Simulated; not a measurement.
# BSi2Ni5, PBE +U: a self-consistent calculation at fixed positions

Program: an electronic-structure code (development build), plane waves with its own PAW datasets. The cell is a crystal's, with a point defect. It was generated, and needn't be a real material.

## Input

Lengths are in Å, energies in eV and positions fractional. Keys for the starting density, mixing and convergence are left out.

```yaml
crystal:
  lattice:
    - [6.112119, 0.019856, 0.033698]
    - [-3.038863, 5.306933, -0.086976]
    - [0.015979, -0.038399, 2.93549]
  atoms:
    - { symbol: B, position: [0.990275, 0.994786, 0.493312] }
    - { symbol: Si, position: [0.342287, 0.683218, 0.00961] }
    - { symbol: Si, position: [0.668682, 0.332717, 0.003218] }
    - { symbol: Ni, position: [0.615467, 0.004595, 0.481137] }
    - { symbol: Ni, position: [0.399956, 0.392631, 0.504534] }
    - { symbol: Ni, position: [0.002864, 0.6005, 0.491021] }
    - { symbol: Ni, position: [0.756113, 0.735961, 0.015985] }
    - { symbol: Ni, position: [0.99812, 0.256208, 0.989977] }
kpoints:
  mp_grid: { grid: [4, 4, 6], shift: [0.0, 0.0, 0.5] }
magnetization:
  spin_polarized: false
scf:
  occupations: { method: fermi_dirac, width: 0.0323 }
  lower_state_search: "off"
hamiltonian:
  pseudopotentials: { kind: paw }
  xc: pbe
  hubbard:
    projectors: all-electron-ortho-atomic
    sites: [{ species: Ni, l: d, u_eff: 6.58 }]
basis:
  ecutwfc: 420
```

## Result

- Free energy: -30612.9901 eV per cell, -3826.6238 eV per atom (its zero depends on the PAW datasets)
- Energy extrapolated to zero smearing: -30612.9839 eV per cell
- Valence electrons: 101
- k-points at the start of the run: 48
- Spin: not polarised

Electrons near each atom are the smooth valence density's integral over a sphere (radii in Å: B 1.15, Si 1.40, Ni 1.38). The spheres may overlap, only waves up to 11 Å⁻¹ are summed, and the values aren't ionic charges.

| Atom | Electrons |
|---|---|
| B 1 | 2.53 |
| Si 2 | 3.60 |
| Si 3 | 3.78 |
| Ni 4 | 18.06 |
| Ni 5 | 17.94 |
| Ni 6 | 18.04 |
| Ni 7 | 18.19 |
| Ni 8 | 18.14 |

Eigenvalues of the Hubbard occupation matrices (for one spin):

- Ni 4 3d: 0.84 0.90 0.92 0.93 0.95
- Ni 5 3d: 0.85 0.90 0.92 0.94 0.95
- Ni 6 3d: 0.84 0.90 0.92 0.94 0.95
- Ni 7 3d: 0.86 0.89 0.90 0.92 0.94
- Ni 8 3d: 0.86 0.89 0.91 0.92 0.94

Long-wave Fourier components of the smooth valence density, as its integral over the cell times exp(-iG·r), in electrons:

| h k l | d, Å | Re | Im |
|---|---|---|---|
| 0 1 0 | 5.315 | -11.8 | -0.90 |
| 1 0 0 | 5.314 | 7.43 | 17.7 |
| 1 -1 0 | 5.283 | 5.33 | 14.6 |
| 1 1 0 | 3.075 | -28.2 | 16.6 |
| 1 -2 0 | 3.057 | -30.1 | 16.2 |
| 2 -1 0 | 3.056 | -16.2 | -1.51 |
| 0 0 1 | 2.935 | -12.8 | -2.66 |
| 0 2 0 | 2.658 | -5.63 | -1.55 |
| 2 0 0 | 2.657 | 18.8 | 0.48 |
| 2 -2 0 | 2.642 | 19.4 | -6.22 |
| 0 1 -1 | 2.598 | 1.74 | 1.85 |
| 1 -1 1 | 2.590 | 17.3 | 11.5 |
| 1 0 -1 | 2.573 | 16.1 | 11.1 |
| 1 0 1 | 2.565 | 21.0 | 12.8 |

This state isn't known to be the ground state.
